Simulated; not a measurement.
# Sr4Sn2S8, a composed functional: a self-consistent calculation at fixed positions

Program: an electronic-structure code (development build), plane waves with its own PAW datasets. The cell is strained, with displaced atoms. It was generated, and needn't be a real material.

## Input

Lengths are in Å, energies in eV and positions fractional. Keys for the starting density, mixing and convergence are left out.

```yaml
crystal:
  lattice:
    - [-10.175796, -0.061994, 0.026638]
    - [-0.041704, -5.295967, 3.7105]
    - [0.022365, 5.355966, 3.795911]
  atoms:
    - { symbol: Sr, position: [0.007545, 0.200507, 0.180786] }
    - { symbol: Sr, position: [0.495171, 0.209767, 0.216603] }
    - { symbol: Sr, position: [0.774017, 0.513962, 0.869678] }
    - { symbol: Sr, position: [0.286556, 0.846918, 0.529484] }
    - { symbol: Sn, position: [0.731531, 0.881563, 0.478313] }
    - { symbol: Sn, position: [0.242977, 0.47361, 0.900055] }
    - { symbol: S, position: [0.954381, 0.073166, 0.682569] }
    - { symbol: S, position: [0.077399, 0.639452, 0.072537] }
    - { symbol: S, position: [0.540191, 0.092869, 0.613122] }
    - { symbol: S, position: [0.449559, 0.67195, 0.126249] }
    - { symbol: S, position: [0.741382, 0.502127, 0.405054] }
    - { symbol: S, position: [0.243309, 0.426668, 0.552506] }
    - { symbol: S, position: [0.751252, 0.946579, 0.1191] }
    - { symbol: S, position: [0.244935, 0.125619, 0.004514] }
kpoints:
  mp_grid: { grid: [2, 3, 3], shift: [0.5, 0.5, 0.5] }
magnetization:
  spin_polarized: false
scf:
  occupations: { method: fermi_dirac }
  lower_state_search: "off"
hamiltonian:
  pseudopotentials: { kind: paw }
  xc: { exchange: { pbe: 0.59, rpbe: 0.41 }, correlation: pbe }
basis:
  ecutwfc: 420
```

## Result

- Free energy: -33488.3585 eV per cell, -2392.0256 eV per atom (its zero depends on the PAW datasets)
- Energy extrapolated to zero smearing: -33488.3585 eV per cell
- Valence electrons: 116
- k-points at the start of the run: 9
- Spin: not polarised

Electrons near each atom are the smooth valence density's integral over a sphere (radii in Å: Sr 1.40, Sn 1.40, S 1.32). The spheres may overlap, only waves up to 11 Å⁻¹ are summed, and the values aren't ionic charges.

| Atom | Electrons |
|---|---|
| Sr 1 | 8.02 |
| Sr 2 | 7.99 |
| Sr 3 | 7.98 |
| Sr 4 | 7.99 |
| Sn 5 | 12.29 |
| Sn 6 | 12.67 |
| S 7 | 5.17 |
| S 8 | 5.56 |
| S 9 | 5.36 |
| S 10 | 5.24 |
| S 11 | 5.36 |
| S 12 | 5.50 |
| S 13 | 5.36 |
| S 14 | 5.40 |

Long-wave Fourier components of the smooth valence density, as its integral over the cell times exp(-iG·r), in electrons:

| h k l | d, Å | Re | Im |
|---|---|---|---|
| 1 0 0 | 10.175 | -1.91 | -2.07 |
| 0 0 1 | 6.182 | 2.54 | -5.04 |
| 0 1 0 | 6.089 | 0.03 | -2.60 |
| 0 1 -1 | 5.325 | -16.7 | -1.67 |
| 1 0 -1 | 5.290 | 1.11 | -18.1 |
| 1 0 1 | 5.277 | 14.9 | -9.43 |
| 1 1 0 | 5.251 | -10.7 | 10.4 |
| 1 -1 0 | 5.199 | 4.46 | 15.4 |
| 2 0 0 | 5.088 | -24.8 | -0.31 |
| 1 1 -1 | 4.742 | 2.26 | -0.21 |
| 1 -1 1 | 4.695 | 1.87 | -1.01 |
| 2 0 -1 | 3.933 | 9.30 | 15.0 |
| 2 1 0 | 3.926 | 11.2 | -16.2 |
| 2 0 1 | 3.923 | 4.72 | -15.5 |

This state isn't known to be the ground state.
